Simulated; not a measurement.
# Sr4V2O6, r2SCAN +U: a self-consistent calculation at fixed positions

Program: an electronic-structure code (development build), plane waves with its own PAW datasets. The cell is a known structure type with other elements put in, at an estimated volume. It was generated, and needn't be a real material.

## Input

Lengths are in Å, energies in eV and positions fractional. Keys for the starting density, mixing and convergence are left out.

```yaml
crystal:
  lattice:
    - [3.963102, 3.537842, 0.0]
    - [-3.963102, 3.537842, 0.0]
    - [1.981551, 1.768921, -6.408845]
  atoms:
    - { symbol: Sr, position: [0.355, 0.0, 0.29] }
    - { symbol: Sr, position: [0.855, 0.5, 0.29] }
    - { symbol: Sr, position: [0.145, 0.5, 0.71] }
    - { symbol: Sr, position: [0.645, 0.0, 0.71] }
    - { symbol: V, position: [0.0, 0.0, 0.0], spin: 2.0 }
    - { symbol: V, position: [0.5, 0.5, 0.0], spin: 2.0 }
    - { symbol: O, position: [0.25, 0.75, 0.0] }
    - { symbol: O, position: [0.75, 0.25, 0.0] }
    - { symbol: O, position: [0.16, 0.0, 0.68] }
    - { symbol: O, position: [0.66, 0.5, 0.68] }
    - { symbol: O, position: [0.34, 0.5, 0.32] }
    - { symbol: O, position: [0.84, 0.0, 0.32] }
kpoints:
  mp_grid: { grid: [4, 4, 3], shift: [0.5, 0.5, 0.5] }
magnetization:
  spin_polarized: true
scf:
  occupations: { method: methfessel_paxton, width: 0.2711 }
hamiltonian:
  pseudopotentials: { kind: paw }
  xc: r2scan
  hubbard:
    projectors: all-electron-ortho-atomic
    sites: [{ species: V, l: d, u_eff: 5.84 }]
basis:
  ecutwfc: 500
```

## Result

- Free energy: -23477.3380 eV per cell, -1956.4448 eV per atom (its zero depends on the PAW datasets)
- Energy extrapolated to zero smearing: -23477.3380 eV per cell
- Valence electrons: 102
- k-points at the start of the run: 24 (the crystal's symmetry wasn't imposed)
- Spin: collinear
- Total spin moment of the cell: about 0.0 μB

Electrons near each atom are the smooth valence density's integral over a sphere (radii in Å: Sr 1.40, V 1.40, O 0.95). The spheres may overlap, only waves up to 11 Å⁻¹ are summed, and the values aren't ionic charges. The spin moments are the program's own, from other spheres that don't overlap.

| Atom | Electrons | Spin moment, μB |
|---|---|---|
| Sr 1 | 8.13 | 0.00 |
| Sr 2 | 8.13 | 0.00 |
| Sr 3 | 8.13 | 0.00 |
| Sr 4 | 8.13 | 0.00 |
| V 5 | 12.52 | -1.98 |
| V 6 | 12.52 | 1.98 |
| O 7 | 5.82 | 0.00 |
| O 8 | 5.82 | 0.00 |
| O 9 | 5.70 | 0.03 |
| O 10 | 5.70 | -0.03 |
| O 11 | 5.70 | -0.03 |
| O 12 | 5.70 | 0.03 |

Long-wave Fourier components of the smooth valence density, as its integral over the cell times exp(-iG·r), in electrons:

| h k l | d, Å | Re | Im |
|---|---|---|---|
| 0 0 1 | 6.409 | 16.5 | 0.00 |
| 1 -1 0 | 3.786 | 5.36 | 0.00 |
| 1 -1 1 | 3.786 | 5.36 | 0.00 |
| 1 1 0 | 3.410 | 25.3 | 0.00 |
| 1 1 1 | 3.410 | 25.3 | 0.00 |
| 0 0 2 | 3.204 | -3.01 | 0.00 |
| 1 -1 2 | 2.906 | 5.85 | 0.00 |
| 1 -1 -1 | 2.906 | 5.85 | 0.00 |
| 1 1 2 | 2.725 | 22.2 | 0.00 |
| 1 1 -1 | 2.725 | 22.2 | 0.00 |
| 0 2 0 | 2.639 | 39.5 | 0.00 |
| 2 0 1 | 2.639 | 39.1 | 0.00 |
| 0 2 1 | 2.440 | -3.68 | 0.00 |
| 0 2 -1 | 2.440 | -3.68 | 0.00 |

This state isn't known to be the ground state.
